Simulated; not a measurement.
# Sn2Ir2, PBE: a self-consistent calculation at fixed positions

Program: an electronic-structure code (development build), plane waves with its own PAW datasets. The cell is a known structure type with other elements put in, at an estimated volume. It was generated, and needn't be a real material.

## Input

Lengths are in Å, energies in eV and positions fractional. Keys for the starting density, mixing and convergence are left out.

```yaml
crystal:
  lattice:
    - [3.21971762, 0.0, 0.0]
    - [0.0, 3.21971762, 0.0]
    - [0.0, 0.0, 6.43943524]
  atoms:
    - { symbol: Sn, position: [0.5, 0.5, 0.25] }
    - { symbol: Sn, position: [0.5, 0.5, 0.75] }
    - { symbol: Ir, position: [0.0, 0.0, 0.0], spin: 1, spin_axis: [0.0, 0.0, 1.0] }
    - { symbol: Ir, position: [0.0, 0.0, 0.5], spin: -1, spin_axis: [0.0, 0.0, 1.0] }
kpoints:
  mp_grid: { grid: [6, 6, 3], shift: [0.0, 0.0, 0.0] }
magnetization:
  noncollinear: true
  spin_orbit: false
scf:
  occupations: { method: gaussian, width: 0.0243 }
hamiltonian:
  pseudopotentials: { kind: paw }
  xc: pbe
basis:
  ecutwfc: 420
```

## Result

- Free energy: -35918.3156 eV per cell, -8979.5789 eV per atom (its zero depends on the PAW datasets)
- Energy extrapolated to zero smearing: -35918.3143 eV per cell
- Valence electrons: 62
- k-points at the start of the run: 20
- Spin: spinor wavefunctions, with every site's spin moment under 0.01 μB

Electrons near each atom are the smooth valence density's integral over a sphere (radii in Å: Sn 1.40, Ir 1.40). The spheres may overlap, only waves up to 11 Å⁻¹ are summed, and the values aren't ionic charges.

| Atom | Electrons |
|---|---|
| Sn 1 | 12.50 |
| Sn 2 | 12.50 |
| Ir 3 | 16.09 |
| Ir 4 | 16.09 |

Long-wave Fourier components of the smooth valence density, as the integral over the cell of the density times exp(-iG·r), in electrons:

| h k l | d, Å | Re | Im |
|---|---|---|---|
| 0 0 2 | 3.220 | 4.14 | 0.00 |
| 0 1 0 | 3.220 | 4.14 | 0.00 |
| 1 0 0 | 3.220 | 4.14 | 0.00 |
| 0 1 2 | 2.277 | 26.4 | 0.00 |
| 0 1 -2 | 2.277 | 26.4 | 0.00 |
| 1 0 2 | 2.277 | 26.4 | 0.00 |
| 1 0 -2 | 2.277 | 26.4 | 0.00 |
| 1 1 0 | 2.277 | 26.4 | 0.00 |
| 1 -1 0 | 2.277 | 26.4 | 0.00 |
| 1 1 2 | 1.859 | 0.38 | 0.00 |
| 1 1 -2 | 1.859 | 0.38 | 0.00 |
| 1 -1 2 | 1.859 | 0.38 | 0.00 |
| 1 -1 -2 | 1.859 | 0.38 | 0.00 |
| 0 0 4 | 1.610 | 14.6 | 0.00 |

This state isn't known to be the ground state.
